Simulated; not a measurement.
# K2OsBr6, a composed functional: a self-consistent calculation at fixed positions

Program: an electronic-structure code (development build), plane waves with its own PAW datasets. The cell is a slab in vacuum. It was generated, and needn't be a real material.

## Input

Lengths are in Å, energies in eV and positions fractional. Keys for the starting density, mixing and convergence are left out.

```yaml
crystal:
  lattice:
    - [7.350424, 0.0, 0.0]
    - [-3.832055, -6.375085, 0.0]
    - [0.0, 0.0, 21.26546153]
  atoms:
    - { symbol: K, position: [0.661539, 0.398994, 0.45931312] }
    - { symbol: K, position: [0.993469, 0.106314, 0.58988599] }
    - { symbol: Os, position: [0.971723, 0.03429, 0.39970917] }
    - { symbol: Br, position: [0.165879, 0.894285, 0.45917834] }
    - { symbol: Br, position: [0.140643, 0.350304, 0.45607704] }
    - { symbol: Br, position: [0.465356, 0.612237, 0.60029083] }
    - { symbol: Br, position: [0.45403, 0.072404, 0.59584239] }
    - { symbol: Br, position: [0.006124, 0.605475, 0.58887847] }
    - { symbol: Br, position: [0.632151, 0.907289, 0.46028261] }
kpoints:
  mp_grid: { grid: [3, 3, 1], shift: [0.5, 0.0, 0.0] }
magnetization:
  spin_polarized: false
scf:
  occupations: { method: fermi_dirac }
  lower_state_search: "off"
hamiltonian:
  pseudopotentials: { kind: paw }
  xc: { exchange: r2scan, correlation: pbe }
efield:
  axis: 3
  dipole_correction: true
  amplitude: 0.173
basis:
  ecutwfc: 500
```

## Result

- Free energy: -31237.2640 eV per cell, -3470.8071 eV per atom (its zero depends on the PAW datasets)
- Energy extrapolated to zero smearing: -31237.1007 eV per cell
- Valence electrons: 76
- k-points at the start of the run: 5
- Spin: not polarised

Electrons near each atom are the smooth valence density's integral over a sphere (radii in Å: K 1.40, Os 1.40, Br 1.40). The spheres may overlap, only waves up to 11 Å⁻¹ are summed, and the values aren't ionic charges.

| Atom | Electrons |
|---|---|
| K 1 | 7.78 |
| K 2 | 7.79 |
| Os 3 | 14.60 |
| Br 4 | 6.08 |
| Br 5 | 6.20 |
| Br 6 | 5.91 |
| Br 7 | 5.93 |
| Br 8 | 5.92 |
| Br 9 | 6.07 |

Long-wave Fourier components of the smooth valence density, as its integral over the cell times exp(-iG·r), in electrons:

| h k l | d, Å | Re | Im |
|---|---|---|---|
| 0 0 1 | 21.265 | -65.8 | -0.42 |
| 0 0 2 | 10.633 | 39.8 | 2.33 |
| 0 0 3 | 7.088 | -9.11 | -6.19 |
| 1 -1 0 | 6.435 | 12.1 | 5.65 |
| 0 1 0 | 6.375 | 15.6 | -5.11 |
| 1 0 0 | 6.300 | 14.3 | 0.70 |
| 1 -1 1 | 6.160 | -8.00 | -11.3 |
| 1 -1 -1 | 6.160 | -11.1 | 2.97 |
| 0 1 1 | 6.107 | -15.1 | -2.28 |
| 0 1 -1 | 6.107 | -9.96 | 11.4 |
| 1 0 1 | 6.040 | -8.53 | -8.05 |
| 1 0 -1 | 6.040 | -14.7 | 6.40 |
| 1 -1 2 | 5.505 | 0.92 | 11.3 |
| 1 -1 -2 | 5.505 | 5.20 | -10.5 |

This state isn't known to be the ground state.
